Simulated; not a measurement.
# Yb2C2N6H6, PBE: a self-consistent calculation at fixed positions

Program: an electronic-structure code (development build), plane waves with its own PAW datasets. The cell is strained, with displaced atoms. It was generated, and needn't be a real material.

## Input

Lengths are in Å, energies in eV and positions fractional. Keys for the starting density, mixing and convergence are left out.

```yaml
crystal:
  lattice:
    - [2.636672, 4.683763, 0.037637]
    - [-2.727092, 4.735961, 0.006543]
    - [0.039434, 0.032349, 6.791745]
  atoms:
    - { symbol: Yb, position: [0.994979, 0.00915, 0.00874] }
    - { symbol: Yb, position: [0.99847, 0.025624, 0.490896] }
    - { symbol: C, position: [0.322869, 0.3142, 0.247342] }
    - { symbol: C, position: [0.644246, 0.679519, 0.751143] }
    - { symbol: "N", position: [0.31734, 0.09186, 0.244176] }
    - { symbol: "N", position: [0.940216, 0.367086, 0.769912] }
    - { symbol: "N", position: [0.60088, 0.318976, 0.232633] }
    - { symbol: "N", position: [0.677645, 0.923402, 0.751144] }
    - { symbol: "N", position: [0.088448, 0.58481, 0.255728] }
    - { symbol: "N", position: [0.375544, 0.69836, 0.745759] }
    - { symbol: H, position: [0.517501, 0.912652, 0.243301] }
    - { symbol: H, position: [0.103821, 0.432844, 0.774336] }
    - { symbol: H, position: [0.555834, 0.528327, 0.241968] }
    - { symbol: H, position: [0.476803, 0.095613, 0.74494] }
    - { symbol: H, position: [0.926823, 0.549994, 0.255267] }
    - { symbol: H, position: [0.463813, 0.445516, 0.776527] }
kpoints:
  mp_grid: { grid: [4, 4, 3], shift: [0.0, 0.0, 0.0] }
magnetization:
  spin_polarized: false
scf:
  occupations: { method: fermi_dirac }
  lower_state_search: "off"
hamiltonian:
  pseudopotentials: { kind: paw }
  xc: pbe
basis:
  ecutwfc: 420
```

## Result

- Free energy: -30496.2541 eV per cell, -1906.0159 eV per atom (its zero depends on the PAW datasets)
- Energy extrapolated to zero smearing: -30496.2115 eV per cell
- Valence electrons: 92
- k-points at the start of the run: 26
- Spin: not polarised

Electrons near each atom are the smooth valence density's integral over a sphere (radii in Å: Yb 1.40, C 1.06, N 1.02, H 0.66). The spheres may overlap, only waves up to 11 Å⁻¹ are summed, and the values aren't ionic charges.

| Atom | Electrons |
|---|---|
| Yb 1 | 22.08 |
| Yb 2 | 22.03 |
| C 3 | 5.23 |
| C 4 | 4.42 |
| N 5 | 5.63 |
| N 6 | 4.97 |
| N 7 | 5.18 |
| N 8 | 5.26 |
| N 9 | 5.40 |
| N 10 | 5.12 |
| H 11 | 0.96 |
| H 12 | 0.83 |
| H 13 | 0.93 |
| H 14 | 0.99 |
| H 15 | 1.06 |
| H 16 | 0.68 |

Long-wave Fourier components of the smooth valence density, as its integral over the cell times exp(-iG·r), in electrons:

| h k l | d, Å | Re | Im |
|---|---|---|---|
| 0 0 1 | 6.791 | 1.42 | -2.45 |
| 1 1 0 | 4.709 | 32.1 | -3.60 |
| 0 1 0 | 4.700 | 33.3 | -5.91 |
| 1 0 0 | 4.622 | 32.7 | -0.76 |
| 1 1 1 | 3.887 | 9.55 | 1.04 |
| 0 1 -1 | 3.874 | 9.90 | 1.49 |
| 0 1 1 | 3.855 | -10.3 | 0.09 |
| 1 1 -1 | 3.852 | -8.97 | 2.88 |
| 1 0 1 | 3.848 | -9.03 | -1.26 |
| 1 0 -1 | 3.795 | 8.68 | 2.89 |
| 0 0 2 | 3.396 | 4.32 | 0.26 |
| 1 1 2 | 2.767 | 37.3 | -3.72 |
| 0 1 -2 | 2.760 | 34.9 | -1.64 |
| 1 0 2 | 2.756 | 36.0 | 3.80 |

This state isn't known to be the ground state.
